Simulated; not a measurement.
# O8Tb, r2SCAN: a self-consistent calculation at fixed positions

Program: an electronic-structure code (development build), plane waves with its own PAW datasets. The system is an isolated atom, molecule or cluster in a periodic box.

## Input

Lengths are in Å, energies in eV and positions fractional. Keys for the starting density, mixing and convergence are left out.

```yaml
crystal:
  lattice:
    - [12.866696, 0.0, 0.0]
    - [0.0, 12.866696, 0.0]
    - [0.0, 0.0, 12.866696]
  atoms:
    - { symbol: O, position: [0.34773863, 0.5, 0.389323482] }
    - { symbol: O, position: [0.34773863, 0.5, 0.610676518] }
    - { symbol: O, position: [0.5, 0.34773863, 0.389323482] }
    - { symbol: O, position: [0.5, 0.34773863, 0.610676518] }
    - { symbol: O, position: [0.65226137, 0.5, 0.389323482] }
    - { symbol: O, position: [0.5, 0.65226137, 0.389323482] }
    - { symbol: Tb, position: [0.5, 0.5, 0.5], spin: 6 }
    - { symbol: O, position: [0.65226137, 0.5, 0.610676518] }
    - { symbol: O, position: [0.5, 0.65226137, 0.610676518] }
kpoints:
  mp_grid: { grid: [1, 1, 1], shift: [0.0, 0.0, 0.0] }
magnetization:
  spin_polarized: true
scf:
  occupations: { method: fermi_dirac }
hamiltonian:
  pseudopotentials: { kind: paw }
  xc: r2scan
total_charge: 1
basis:
  ecutwfc: 500
```

## Result

- Free energy: -14468.2324 eV per cell, -1607.5814 eV per atom (its zero depends on the PAW datasets)
- Energy extrapolated to zero smearing: -14468.1696 eV per cell
- Valence electrons: 66
- k-points at the start of the run: 1 (the crystal's symmetry wasn't imposed)
- Spin: collinear
- Total spin moment of the cell: about 20.0 μB

Electrons near each atom are the smooth valence density's integral over a sphere (radii in Å: O 0.95, Tb 1.40). The spheres may overlap, only waves up to 11 Å⁻¹ are summed, and the values aren't ionic charges. The spin moments are the program's own, from other spheres that don't overlap.

| Atom | Electrons | Spin moment, μB |
|---|---|---|
| O 1 | 5.12 | 1.63 |
| O 2 | 5.11 | 1.65 |
| O 3 | 5.12 | 1.63 |
| O 4 | 5.11 | 1.65 |
| O 5 | 5.11 | 1.65 |
| O 6 | 5.11 | 1.65 |
| Tb 7 | 16.55 | 6.15 |
| O 8 | 5.12 | 1.64 |
| O 9 | 5.12 | 1.64 |

Long-wave Fourier components of the smooth valence density, as its integral over the cell times exp(-iG·r), in electrons:

| h k l | d, Å | Re | Im |
|---|---|---|---|
| 0 0 1 | 12.867 | -53.6 | -0.01 |
| 0 1 0 | 12.867 | -54.6 | -0.01 |
| 1 0 0 | 12.867 | -54.6 | -0.01 |
| 0 1 1 | 9.098 | 44.9 | 0.02 |
| 0 1 -1 | 9.098 | 44.9 | 0.00 |
| 1 0 1 | 9.098 | 44.9 | 0.02 |
| 1 0 -1 | 9.098 | 45.0 | 0.00 |
| 1 1 0 | 9.098 | 43.6 | 0.00 |
| 1 -1 0 | 9.098 | 43.6 | 0.00 |
| 1 1 1 | 7.429 | -36.5 | -0.01 |
| 1 1 -1 | 7.429 | -36.6 | 0.00 |
| 1 -1 1 | 7.429 | -36.6 | -0.02 |
| 1 -1 -1 | 7.429 | -36.6 | 0.02 |
| 0 0 2 | 6.433 | 24.0 | 0.00 |

This state isn't known to be the ground state.
